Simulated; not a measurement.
# Fe4Ga4Pt4, PBE with spin-orbit coupling: a self-consistent calculation at fixed positions

Program: an electronic-structure code (development build), plane waves with its own PAW datasets. The cell is a known structure type with other elements put in, at an estimated volume. It was generated, and needn't be a real material.

## Input

Lengths are in Å, energies in eV and positions fractional. Keys for the starting density, mixing and convergence are left out.

```yaml
crystal:
  lattice:
    - [6.556286, 0.0, 0.0]
    - [0.0, 4.042009, 0.0]
    - [0.0, 0.0, 6.931374]
  atoms:
    - { symbol: Fe, position: [0.0088, 0.25, 0.6911] }
    - { symbol: Fe, position: [0.4912, 0.75, 0.1911] }
    - { symbol: Fe, position: [0.5088, 0.25, 0.8089] }
    - { symbol: Fe, position: [0.9912, 0.75, 0.3089] }
    - { symbol: Ga, position: [0.1704, 0.25, 0.0788] }
    - { symbol: Ga, position: [0.3296, 0.75, 0.5788] }
    - { symbol: Ga, position: [0.6704, 0.25, 0.4212] }
    - { symbol: Ga, position: [0.8296, 0.75, 0.9212] }
    - { symbol: Pt, position: [0.2983, 0.25, 0.4014] }
    - { symbol: Pt, position: [0.2017, 0.75, 0.9014] }
    - { symbol: Pt, position: [0.7983, 0.25, 0.0986] }
    - { symbol: Pt, position: [0.7017, 0.75, 0.5986] }
kpoints:
  mp_grid: { grid: [3, 5, 3], shift: [0.5, 0.0, 0.5] }
magnetization:
  noncollinear: true
  spin_orbit: true
scf:
  occupations: { method: fermi_dirac, width: 0.039 }
hamiltonian:
  pseudopotentials: { kind: paw_fr }
  xc: pbe
basis:
  ecutwfc: 420
```

## Result

- Free energy: -83282.3420 eV per cell, -6940.1952 eV per atom (its zero depends on the PAW datasets)
- Energy extrapolated to zero smearing: -83282.2733 eV per cell
- Valence electrons: 188
- k-points at the start of the run: 12
- Spin: spinor wavefunctions, with every site's spin moment under 0.01 μB

Electrons near each atom are the smooth valence density's integral over a sphere (radii in Å: Fe 1.40, Ga 1.40, Pt 1.40). The spheres may overlap, only waves up to 11 Å⁻¹ are summed, and the values aren't ionic charges.

| Atom | Electrons |
|---|---|
| Fe 1 | 15.26 |
| Fe 2 | 15.26 |
| Fe 3 | 15.26 |
| Fe 4 | 15.26 |
| Ga 5 | 12.65 |
| Ga 6 | 12.65 |
| Ga 7 | 12.65 |
| Ga 8 | 12.65 |
| Pt 9 | 17.23 |
| Pt 10 | 17.23 |
| Pt 11 | 17.23 |
| Pt 12 | 17.23 |

Long-wave Fourier components of the smooth valence density, as its integral over the cell times exp(-iG·r), in electrons:

| h k l | d, Å | Re | Im |
|---|---|---|---|
| 1 0 1 | 4.763 | 12.8 | 0.00 |
| 1 0 -1 | 4.763 | 12.8 | 0.00 |
| 0 1 1 | 3.492 | -1.13 | 0.00 |
| 0 1 -1 | 3.492 | 1.13 | 0.00 |
| 0 0 2 | 3.466 | 0.96 | 0.00 |
| 2 0 0 | 3.278 | -11.3 | 0.00 |
| 1 1 1 | 3.082 | 7.00 | 0.00 |
| 1 1 -1 | 3.082 | 7.00 | 0.00 |
| 1 -1 1 | 3.082 | -7.00 | 0.00 |
| 1 -1 -1 | 3.082 | -7.00 | 0.00 |
| 1 0 2 | 3.064 | 11.2 | 0.00 |
| 1 0 -2 | 3.064 | -11.2 | 0.00 |
| 2 0 1 | 2.963 | 4.52 | 0.00 |
| 2 0 -1 | 2.963 | -4.52 | 0.00 |

A later search on this cell and these settings reached a state 309 meV per atom lower, so the state above isn't the ground state.
